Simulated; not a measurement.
# ZrTe, a composed functional: a self-consistent calculation at fixed positions

Program: an electronic-structure code (development build), plane waves with its own PAW datasets. The cell is a known structure type with other elements put in, at an estimated volume. It was generated, and needn't be a real material.

## Input

Lengths are in Å, energies in eV and positions fractional. Keys for the starting density, mixing and convergence are left out.

```yaml
crystal:
  lattice:
    - [0.0, 2.940903, 2.940903]
    - [2.940903, 0.0, 2.940903]
    - [2.940903, 2.940903, 0.0]
  atoms:
    - { symbol: Zr, position: [0.0, 0.0, 0.0] }
    - { symbol: Te, position: [0.5, 0.5, 0.5] }
kpoints:
  mp_grid: { grid: [5, 5, 5], shift: [0.0, 0.0, 0.0] }
magnetization:
  spin_polarized: false
scf:
  occupations: { method: cold, width: 0.1266 }
  lower_state_search: "off"
hamiltonian:
  pseudopotentials: { kind: paw }
  xc:
    exchange: { pbe: { weight: 1.0, kappa: 0.567, mu: 0.1671 } }
    correlation: lyp
basis:
  ecutwfc: 420
```

## Result

- Free energy: -11070.5590 eV per cell, -5535.2795 eV per atom (its zero depends on the PAW datasets)
- Energy extrapolated to zero smearing: -11070.5566 eV per cell
- Valence electrons: 28
- k-points at the start of the run: 10
- Spin: not polarised

Electrons near each atom are the smooth valence density's integral over a sphere (radii in Å: Zr 1.40, Te 1.40). The spheres may overlap, only waves up to 11 Å⁻¹ are summed, and the values aren't ionic charges.

| Atom | Electrons |
|---|---|
| Zr 1 | 10.04 |
| Te 2 | 14.36 |

Long-wave Fourier components of the smooth valence density, as the integral over the cell of the density times exp(-iG·r), in electrons:

| h k l | d, Å | Re | Im |
|---|---|---|---|
| 0 0 1 | 3.396 | -3.66 | 0.00 |
| 0 1 0 | 3.396 | -3.66 | 0.00 |
| 1 0 0 | 3.396 | -3.66 | 0.00 |
| 1 1 1 | 3.396 | -3.66 | 0.00 |
| 0 1 1 | 2.941 | 15.0 | 0.00 |
| 1 0 1 | 2.941 | 15.0 | 0.00 |
| 1 1 0 | 2.941 | 15.0 | 0.00 |
| 0 1 -1 | 2.079 | 9.73 | 0.00 |
| 1 0 -1 | 2.079 | 9.73 | 0.00 |
| 1 1 2 | 2.079 | 9.73 | 0.00 |
| 1 2 1 | 2.079 | 9.73 | 0.00 |
| 1 -1 0 | 2.079 | 9.73 | 0.00 |
| 2 1 1 | 2.079 | 9.73 | 0.00 |
| 0 1 2 | 1.773 | -2.57 | 0.00 |

This state isn't known to be the ground state.
